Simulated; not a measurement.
# LuNi5, PBE: a self-consistent calculation at fixed positions

Program: an electronic-structure code (development build), plane waves with its own PAW datasets. The cell is strained, with displaced atoms. It was generated, and needn't be a real material.

## Input

Lengths are in Å, energies in eV and positions fractional. Keys for the starting density, mixing and convergence are left out.

```yaml
crystal:
  lattice:
    - [4.835047, 0.001494, 0.001749]
    - [-2.41623, 4.187974, -7.4e-05]
    - [0.001436, 0.000759, 3.967954]
  atoms:
    - { symbol: Lu, position: [0.056275, 0.030559, 0.079533] }
    - { symbol: Ni, position: [0.505748, 0.003138, 0.521855] }
    - { symbol: Ni, position: [0.520684, 0.508541, 0.517647] }
    - { symbol: Ni, position: [0.042268, 0.501807, 0.514361] }
    - { symbol: Ni, position: [0.302479, 0.673346, 0.047463] }
    - { symbol: Ni, position: [0.612205, 0.293645, 0.033387] }
kpoints:
  mp_grid: { grid: [4, 4, 5], shift: [0.0, 0.0, 0.0] }
magnetization:
  spin_polarized: false
scf:
  occupations: { method: tetrahedron }
  lower_state_search: "off"
hamiltonian:
  pseudopotentials: { kind: paw }
  xc: pbe
basis:
  ecutwfc: 420
```

## Result

- Free energy: -43931.7017 eV per cell, -7321.9503 eV per atom (its zero depends on the PAW datasets)
- Valence electrons: 115
- k-points at the start of the run: 42
- Spin: not polarised

Electrons near each atom are the smooth valence density's integral over a sphere (radii in Å: Lu 1.40, Ni 1.38). The spheres may overlap, only waves up to 11 Å⁻¹ are summed, and the values aren't ionic charges.

| Atom | Electrons |
|---|---|
| Lu 1 | 23.10 |
| Ni 2 | 18.03 |
| Ni 3 | 17.91 |
| Ni 4 | 18.00 |
| Ni 5 | 18.09 |
| Ni 6 | 18.01 |

Long-wave Fourier components of the smooth valence density, as its integral over the cell times exp(-iG·r), in electrons:

| h k l | d, Å | Re | Im |
|---|---|---|---|
| 1 0 0 | 4.189 | -13.8 | -13.1 |
| 0 1 0 | 4.189 | -7.01 | -4.35 |
| 1 -1 0 | 4.186 | -12.2 | -3.14 |
| 0 0 1 | 3.968 | 1.46 | -12.0 |
| 1 0 1 | 2.882 | 8.61 | -13.7 |
| 0 1 1 | 2.881 | 17.6 | -10.9 |
| 1 -1 1 | 2.881 | 11.9 | -13.1 |
| 0 1 -1 | 2.880 | 19.1 | 1.49 |
| 1 0 -1 | 2.880 | 17.9 | -1.15 |
| 1 -1 -1 | 2.879 | 14.3 | -1.97 |
| 1 1 0 | 2.419 | 22.7 | 2.67 |
| 2 -1 0 | 2.417 | 24.4 | 10.7 |
| 1 -2 0 | 2.417 | 25.9 | -0.77 |
| 2 0 0 | 2.094 | 33.7 | -21.6 |

This state isn't known to be the ground state.
